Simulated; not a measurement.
# UBr4O4N2, r2SCAN: a self-consistent calculation at fixed positions

Program: an electronic-structure code (development build), plane waves with its own PAW datasets. The cell matches entry 4326617 of the Crystallography Open Database, at 1.021 times its volume per atom.

## Input

Lengths are in Å, energies in eV and positions fractional. Keys for the starting density, mixing and convergence are left out.

```yaml
crystal:
  lattice:
    - [6.82452375, 0.0, 0.0]
    - [-3.063629, 6.14844586, 0.0]
    - [-0.6788875, -1.55204065, 7.54605886]
  atoms:
    - { symbol: U, position: [0.0, 0.5, 0.0] }
    - { symbol: Br, position: [0.39814, 0.68329, 0.85688] }
    - { symbol: Br, position: [0.60186, 0.31671, 0.14312] }
    - { symbol: Br, position: [0.23119, 0.73768, 0.34545] }
    - { symbol: Br, position: [0.76881, 0.26232, 0.65455] }
    - { symbol: O, position: [0.9535, 0.7287, 0.9661] }
    - { symbol: O, position: [0.0465, 0.2713, 0.0339] }
    - { symbol: O, position: [0.2349, 0.2661, 0.4337] }
    - { symbol: O, position: [0.7651, 0.7339, 0.5663] }
    - { symbol: "N", position: [0.2121, 0.0633, 0.7371] }
    - { symbol: "N", position: [0.7879, 0.9367, 0.2629] }
kpoints:
  mp_grid: { grid: [3, 3, 3], shift: [0.0, 0.5, 0.0] }
magnetization:
  spin_polarized: false
scf:
  occupations: { method: fermi_dirac, width: 0.0583 }
  lower_state_search: standard
hamiltonian:
  pseudopotentials: { kind: paw }
  xc: r2scan
basis:
  ecutwfc: 500
```

## Result

- Free energy: -28289.8560 eV per cell, -2571.8051 eV per atom (its zero depends on the PAW datasets)
- Energy extrapolated to zero smearing: -28289.7184 eV per cell
- Valence electrons: 76
- k-points at the start of the run: 14
- Spin: not polarised

Electrons near each atom are the smooth valence density's integral over a sphere (radii in Å: U 1.40, Br 1.40, O 0.95, N 1.02). The spheres may overlap, only waves up to 11 Å⁻¹ are summed, and the values aren't ionic charges.

| Atom | Electrons |
|---|---|
| U 1 | 12.00 |
| Br 2 | 5.90 |
| Br 3 | 5.90 |
| Br 4 | 5.88 |
| Br 5 | 5.88 |
| O 6 | 5.80 |
| O 7 | 5.80 |
| O 8 | 5.05 |
| O 9 | 5.05 |
| N 10 | 3.88 |
| N 11 | 3.88 |

Long-wave Fourier components of the smooth valence density, as the integral over the cell of the density times exp(-iG·r), in electrons:

| h k l | d, Å | Re | Im |
|---|---|---|---|
| 0 0 1 | 7.546 | 12.3 | 0.00 |
| 0 1 0 | 6.022 | -10.5 | 0.00 |
| 1 0 0 | 6.020 | 16.8 | 0.00 |
| 1 -1 0 | 5.819 | -5.91 | 0.00 |
| 0 1 -1 | 5.251 | -10.6 | 0.00 |
| 1 0 -1 | 5.151 | 13.5 | 0.00 |
| 1 -1 1 | 4.678 | -11.2 | 0.00 |
| 1 -1 -1 | 4.541 | -14.7 | 0.00 |
| 1 0 1 | 4.359 | 11.7 | 0.00 |
| 0 1 1 | 4.303 | -13.6 | 0.00 |
| 0 0 2 | 3.773 | 11.2 | 0.00 |
| 0 1 -2 | 3.534 | -3.39 | 0.00 |
| 1 1 0 | 3.518 | -7.92 | 0.00 |
| 1 1 -1 | 3.492 | -10.7 | 0.00 |

This state isn't known to be the ground state.
